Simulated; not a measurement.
# Pd5I2Al, r2SCANh: a self-consistent calculation at fixed positions

Program: an electronic-structure code (development build), plane waves with its own PAW datasets. The cell is strained, with displaced atoms. It was generated, and needn't be a real material.

## Input

Lengths are in Å, energies in eV and positions fractional. Keys for the starting density, mixing and convergence are left out.

```yaml
crystal:
  lattice:
    - [-0.03139, 4.088416, -0.028239]
    - [4.209911, -0.03139, -0.041702]
    - [2.189907, 2.096668, -9.98172]
  atoms:
    - { symbol: Pd, position: [0.994056, 0.989786, 0.00378] }
    - { symbol: I, position: [0.178846, 0.177354, 0.635378] }
    - { symbol: I, position: [0.806336, 0.812431, 0.362316] }
    - { symbol: Pd, position: [0.582608, 0.0997, 0.820636] }
    - { symbol: Pd, position: [0.093924, 0.599745, 0.824669] }
    - { symbol: Pd, position: [0.41528, 0.917589, 0.179886] }
    - { symbol: Pd, position: [0.901537, 0.405241, 0.176365] }
    - { symbol: Al, position: [0.502369, 0.503911, 0.005594] }
kpoints:
  mp_grid: { grid: [3, 3, 1], shift: [0, 0, 0] }
magnetization:
  spin_polarized: false
scf:
  occupations: { method: fermi_dirac }
hamiltonian:
  pseudopotentials: { kind: paw }
  xc: r2scanh
basis:
  ecutwfc: 500
```

## Result

The hybrid ran on the mesh above. Its free energy and density were then corrected to a 5×5×2 mesh, by adding the change that an r2SCAN run showed between the two meshes.

- Free energy: -50526.4328 eV per cell, -6315.8041 eV per atom (its zero depends on the PAW datasets)
- Valence electrons: 127
- k-points at the start of the run: 5
- Spin: not polarised

Electrons near each atom are the smooth valence density's integral over a sphere (radii in Å: Pd 1.40, I 1.40, Al 1.40). The spheres may overlap, only waves up to 11 Å⁻¹ are summed, and the values aren't ionic charges.

| Atom | Electrons |
|---|---|
| Pd 1 | 17.39 |
| I 2 | 15.09 |
| I 3 | 15.10 |
| Pd 4 | 17.31 |
| Pd 5 | 17.30 |
| Pd 6 | 17.36 |
| Pd 7 | 17.35 |
| Al 8 | 2.02 |

Long-wave Fourier components of the smooth valence density, as its integral over the cell times exp(-iG·r), in electrons:

| h k l | d, Å | Re | Im |
|---|---|---|---|
| 0 0 1 | 9.944 | 29.0 | -0.72 |
| 0 0 2 | 4.972 | -24.5 | -0.72 |
| 0 1 1 | 4.135 | 22.5 | 0.19 |
| 0 1 0 | 4.101 | 23.7 | 0.34 |
| 1 0 1 | 4.015 | 25.2 | 1.00 |
| 1 0 0 | 3.993 | 21.2 | 1.16 |
| 0 1 2 | 3.586 | -12.1 | -0.57 |
| 0 1 -1 | 3.521 | -9.22 | 0.73 |
| 1 0 2 | 3.502 | -6.41 | -1.39 |
| 1 0 -1 | 3.458 | -10.7 | -0.11 |
| 0 0 3 | 3.315 | -17.5 | -0.21 |
| 1 -1 0 | 2.955 | -14.3 | -2.12 |
| 0 1 3 | 2.921 | 26.6 | 1.61 |
| 1 1 1 | 2.910 | -14.2 | 3.77 |

This state isn't known to be the ground state.
